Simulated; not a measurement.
# La3In, PBE0: a self-consistent calculation at fixed positions

Program: an electronic-structure code (development build), plane waves with its own PAW datasets. The cell matches entry 1538828 of the Crystallography Open Database, at 1.000 times its volume per atom.

## Input

Lengths are in Å, energies in eV and positions fractional. Keys for the starting density, mixing and convergence are left out.

```yaml
crystal:
  lattice:
    - [5.084867, 0.0, 0.0]
    - [0.0, 5.084867, 0.0]
    - [0.0, 0.0, 5.084867]
  atoms:
    - { symbol: La, position: [0.0, 0.5, 0.5] }
    - { symbol: La, position: [0.5, 0.0, 0.5] }
    - { symbol: La, position: [0.5, 0.5, 0.0] }
    - { symbol: In, position: [0.0, 0.0, 0.0] }
kpoints:
  mp_grid: { grid: [2, 2, 2], shift: [0, 0, 0] }
magnetization:
  spin_polarized: false
scf:
  occupations: { method: gaussian, width: 0.0324 }
hamiltonian:
  pseudopotentials: { kind: paw }
  xc: pbe0
basis:
  ecutwfc: 420
```

## Result

The hybrid ran on the mesh above. Its free energy and density were then corrected to a 4×4×4 mesh, by adding the change that a PBE run showed between the two meshes.

- Free energy: -24362.2656 eV per cell, -6090.5664 eV per atom (its zero depends on the PAW datasets)
- Valence electrons: 46
- k-points at the start of the run: 4
- Spin: not polarised

Electrons near each atom are the smooth valence density's integral over a sphere (radii in Å: La 1.40, In 1.40). The spheres may overlap, only waves up to 11 Å⁻¹ are summed, and the values aren't ionic charges.

| Atom | Electrons |
|---|---|
| La 1 | 8.25 |
| La 2 | 8.25 |
| La 3 | 8.25 |
| In 4 | 11.46 |

Long-wave Fourier components of the smooth valence density, as its integral over the cell times exp(-iG·r), in electrons:

| h k l | d, Å | Re | Im |
|---|---|---|---|
| 0 0 1 | 5.085 | 3.15 | 0.00 |
| 0 1 0 | 5.085 | 3.15 | 0.00 |
| 1 0 0 | 5.085 | 3.15 | 0.00 |
| 0 1 1 | 3.595 | 3.65 | 0.00 |
| 0 1 -1 | 3.595 | 3.65 | 0.00 |
| 1 0 1 | 3.595 | 3.65 | 0.00 |
| 1 0 -1 | 3.595 | 3.65 | 0.00 |
| 1 1 0 | 3.595 | 3.65 | 0.00 |
| 1 -1 0 | 3.595 | 3.65 | 0.00 |
| 1 1 1 | 2.936 | 18.7 | 0.00 |
| 1 1 -1 | 2.936 | 18.7 | 0.00 |
| 1 -1 1 | 2.936 | 18.7 | 0.00 |
| 1 -1 -1 | 2.936 | 18.7 | 0.00 |
| 0 0 2 | 2.542 | 14.8 | 0.00 |

This state isn't known to be the ground state.
